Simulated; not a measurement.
# Pb3Na, a composed functional: a self-consistent calculation at fixed positions

Program: an electronic-structure code (development build), plane waves with its own PAW datasets. The cell is a crystal's, with a point defect. It was generated, and needn't be a real material.

## Input

Lengths are in Å, energies in eV and positions fractional. Keys for the starting density, mixing and convergence are left out.

```yaml
crystal:
  lattice:
    - [4.979203, 0.090316, -0.154774]
    - [0.090316, 4.912258, -0.070514]
    - [-0.154774, -0.070514, 5.039341]
  atoms:
    - { symbol: Pb, position: [0.99928, 0.993747, 0.035518] }
    - { symbol: Pb, position: [0.028109, 0.51269, 0.51066] }
    - { symbol: Na, position: [0.47982, 0.01109, 0.476137] }
    - { symbol: Pb, position: [0.485061, 0.503465, 0.01094] }
kpoints:
  mp_grid: { grid: [4, 4, 4], shift: [0.5, 0.0, 0.5] }
magnetization:
  spin_polarized: false
scf:
  occupations: { method: fermi_dirac }
  lower_state_search: "off"
hamiltonian:
  pseudopotentials: { kind: paw }
  xc: { exchange: r2scan, correlation: pbe }
basis:
  ecutwfc: 500
```

## Result

- Free energy: -37246.1060 eV per cell, -9311.5265 eV per atom (its zero depends on the PAW datasets)
- Energy extrapolated to zero smearing: -37246.0735 eV per cell
- Valence electrons: 51
- k-points at the start of the run: 32
- Spin: not polarised

Electrons near each atom are the smooth valence density's integral over a sphere (radii in Å: Pb 1.40, Na 1.40). The spheres may overlap, only waves up to 11 Å⁻¹ are summed, and the values aren't ionic charges.

| Atom | Electrons |
|---|---|
| Pb 1 | 11.96 |
| Pb 2 | 11.95 |
| Na 3 | 8.24 |
| Pb 4 | 11.95 |

Long-wave Fourier components of the smooth valence density, as the integral over the cell of the density times exp(-iG·r), in electrons:

| h k l | d, Å | Re | Im |
|---|---|---|---|
| 0 0 1 | 5.031 | 2.89 | -3.61 |
| 1 0 0 | 4.970 | 2.99 | -3.85 |
| 0 1 0 | 4.909 | -3.04 | 0.97 |
| 1 0 -1 | 3.648 | -1.86 | 1.37 |
| 0 1 -1 | 3.561 | 1.62 | 3.29 |
| 1 1 0 | 3.555 | 2.00 | 2.81 |
| 0 1 1 | 3.467 | 1.44 | -2.62 |
| 1 0 1 | 3.432 | -1.77 | 1.91 |
| 1 -1 0 | 3.432 | 1.69 | 0.13 |
| 1 1 -1 | 2.994 | 28.5 | 1.00 |
| 1 -1 -1 | 2.867 | 27.5 | 2.72 |
| 1 1 1 | 2.821 | 26.8 | -2.10 |
| 1 -1 1 | 2.805 | 26.5 | -0.37 |
| 0 0 2 | 2.515 | 23.3 | -2.42 |

This state isn't known to be the ground state.
